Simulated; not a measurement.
# Ce4Sb2, r2SCAN: a self-consistent calculation at fixed positions

Program: an electronic-structure code (development build), plane waves with its own PAW datasets. The cell is a slab in vacuum. It was generated, and needn't be a real material.

## Input

Lengths are in Å, energies in eV and positions fractional. Keys for the starting density, mixing and convergence are left out.

```yaml
crystal:
  lattice:
    - [4.622146, 0.0, 0.0]
    - [2.392192, -9.375395, 0.0]
    - [0.0, 0.0, 20.58573882]
  atoms:
    - { symbol: Ce, position: [0.461088, 0.086671, 0.54742358] }
    - { symbol: Ce, position: [0.971724, 0.026346, 0.43598374] }
    - { symbol: Ce, position: [0.121173, 0.763997, 0.58709279] }
    - { symbol: Ce, position: [0.781127, 0.426075, 0.50203482] }
    - { symbol: Sb, position: [0.353862, 0.290974, 0.41290721] }
    - { symbol: Sb, position: [0.622419, 0.776452, 0.46772243] }
kpoints:
  mp_grid: { grid: [4, 2, 1], shift: [0.5, 0.5, 0.0] }
magnetization:
  spin_polarized: false
scf:
  occupations: { method: cold, width: 0.017 }
  lower_state_search: standard
hamiltonian:
  pseudopotentials: { kind: paw }
  xc: r2scan
efield:
  axis: 3
  dipole_correction: true
basis:
  ecutwfc: 500
```

## Result

- Free energy: -39354.9559 eV per cell, -6559.1593 eV per atom (its zero depends on the PAW datasets)
- Energy extrapolated to zero smearing: -39354.9550 eV per cell
- Valence electrons: 78
- k-points at the start of the run: 4
- Spin: not polarised

Electrons near each atom are the smooth valence density's integral over a sphere (radii in Å: Ce 1.40, Sb 1.40). The spheres may overlap, only waves up to 11 Å⁻¹ are summed, and the values aren't ionic charges.

| Atom | Electrons |
|---|---|
| Ce 1 | 9.29 |
| Ce 2 | 9.27 |
| Ce 3 | 9.22 |
| Ce 4 | 9.19 |
| Sb 5 | 13.14 |
| Sb 6 | 13.15 |

Long-wave Fourier components of the smooth valence density, as its integral over the cell times exp(-iG·r), in electrons:

| h k l | d, Å | Re | Im |
|---|---|---|---|
| 0 0 1 | 20.586 | -70.8 | -5.65 |
| 0 0 2 | 10.293 | 52.2 | 10.1 |
| 0 1 0 | 9.375 | 9.73 | -1.30 |
| 0 1 1 | 8.532 | -17.3 | 1.12 |
| 0 1 -1 | 8.532 | -0.09 | 0.12 |
| 0 1 2 | 6.931 | 19.1 | 0.51 |
| 0 1 -2 | 6.931 | -7.15 | 1.80 |
| 0 0 3 | 6.862 | -28.9 | -12.5 |
| 0 1 3 | 5.537 | -13.8 | -3.04 |
| 0 1 -3 | 5.537 | 9.25 | -3.71 |
| 0 0 4 | 5.146 | 8.01 | 12.3 |
| 0 2 0 | 4.688 | -13.7 | 7.97 |
| 0 2 1 | 4.571 | 15.3 | -4.90 |
| 0 2 -1 | 4.571 | 7.67 | -9.56 |

This state isn't known to be the ground state.
